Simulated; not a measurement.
# Zr4Ga12, PBE: a self-consistent calculation at fixed positions

Program: an electronic-structure code (development build), plane waves with its own PAW datasets. The cell is a slab in vacuum. It was generated, and needn't be a real material.

## Input

Lengths are in Å, energies in eV and positions fractional. Keys for the starting density, mixing and convergence are left out.

```yaml
crystal:
  lattice:
    - [5.218483, 0.0, 0.0]
    - [1.519173, 3.670932, 0.0]
    - [0.0, 0.0, 27.359366]
  atoms:
    - { symbol: Zr, position: [0.299401, 0.861479, 0.116394] }
    - { symbol: Zr, position: [0.64792, 0.673024, 0.248999] }
    - { symbol: Zr, position: [0.987857, 0.496469, 0.37674] }
    - { symbol: Zr, position: [0.337824, 0.31098, 0.510867] }
    - { symbol: Ga, position: [0.122806, 0.435705, 0.048488] }
    - { symbol: Ga, position: [0.478789, 0.252098, 0.181594] }
    - { symbol: Ga, position: [0.817366, 0.087997, 0.311408] }
    - { symbol: Ga, position: [0.163536, 0.897492, 0.444887] }
    - { symbol: Ga, position: [0.55961, 0.71652, 0.017744] }
    - { symbol: Ga, position: [0.891167, 0.565142, 0.14774] }
    - { symbol: Ga, position: [0.223387, 0.387657, 0.28315] }
    - { symbol: Ga, position: [0.587015, 0.189562, 0.410902] }
    - { symbol: Ga, position: [0.708331, 0.15733, 0.083408] }
    - { symbol: Ga, position: [0.070909, 0.946373, 0.214892] }
    - { symbol: Ga, position: [0.408527, 0.781085, 0.346946] }
    - { symbol: Ga, position: [0.736283, 0.621393, 0.477278] }
kpoints:
  mp_grid: { grid: [4, 5, 1], shift: [0.5, 0.0, 0.0] }
magnetization:
  spin_polarized: false
scf:
  occupations: { method: fermi_dirac }
  lower_state_search: "off"
hamiltonian:
  pseudopotentials: { kind: paw }
  xc: pbe
basis:
  ecutwfc: 420
```

## Result

- Free energy: -62134.5796 eV per cell, -3883.4112 eV per atom (its zero depends on the PAW datasets)
- Energy extrapolated to zero smearing: -62134.4252 eV per cell
- Valence electrons: 204
- k-points at the start of the run: 10
- Spin: not polarised

Electrons near each atom are the smooth valence density's integral over a sphere (radii in Å: Zr 1.40, Ga 1.40). The spheres may overlap, only waves up to 11 Å⁻¹ are summed, and the values aren't ionic charges.

| Atom | Electrons |
|---|---|
| Zr 1 | 10.06 |
| Zr 2 | 10.08 |
| Zr 3 | 10.09 |
| Zr 4 | 9.87 |
| Ga 5 | 11.85 |
| Ga 6 | 12.08 |
| Ga 7 | 12.14 |
| Ga 8 | 12.06 |
| Ga 9 | 11.75 |
| Ga 10 | 12.05 |
| Ga 11 | 12.08 |
| Ga 12 | 12.07 |
| Ga 13 | 12.03 |
| Ga 14 | 12.05 |
| Ga 15 | 12.09 |
| Ga 16 | 11.97 |

Long-wave Fourier components of the smooth valence density, as its integral over the cell times exp(-iG·r), in electrons:

| h k l | d, Å | Re | Im |
|---|---|---|---|
| 0 0 1 | 27.359 | -9.91 | -122 |
| 0 0 2 | 13.680 | 9.58 | -0.82 |
| 0 0 3 | 9.120 | -7.41 | -37.4 |
| 0 0 4 | 6.840 | 8.69 | -4.22 |
| 0 0 5 | 5.472 | -8.39 | -19.1 |
| 1 0 0 | 4.822 | -8.84 | 0.28 |
| 1 0 1 | 4.749 | 1.21 | 3.11 |
| 1 0 -1 | 4.749 | 0.03 | 5.03 |
| 0 0 6 | 4.560 | 10.4 | -2.05 |
| 1 0 2 | 4.548 | -10.3 | -0.07 |
| 1 0 -2 | 4.548 | -11.1 | 3.75 |
| 1 0 3 | 4.263 | 2.65 | 3.64 |
| 1 0 -3 | 4.263 | -9.36 | -0.92 |
| 1 0 4 | 3.941 | -5.74 | -3.74 |

This state isn't known to be the ground state.
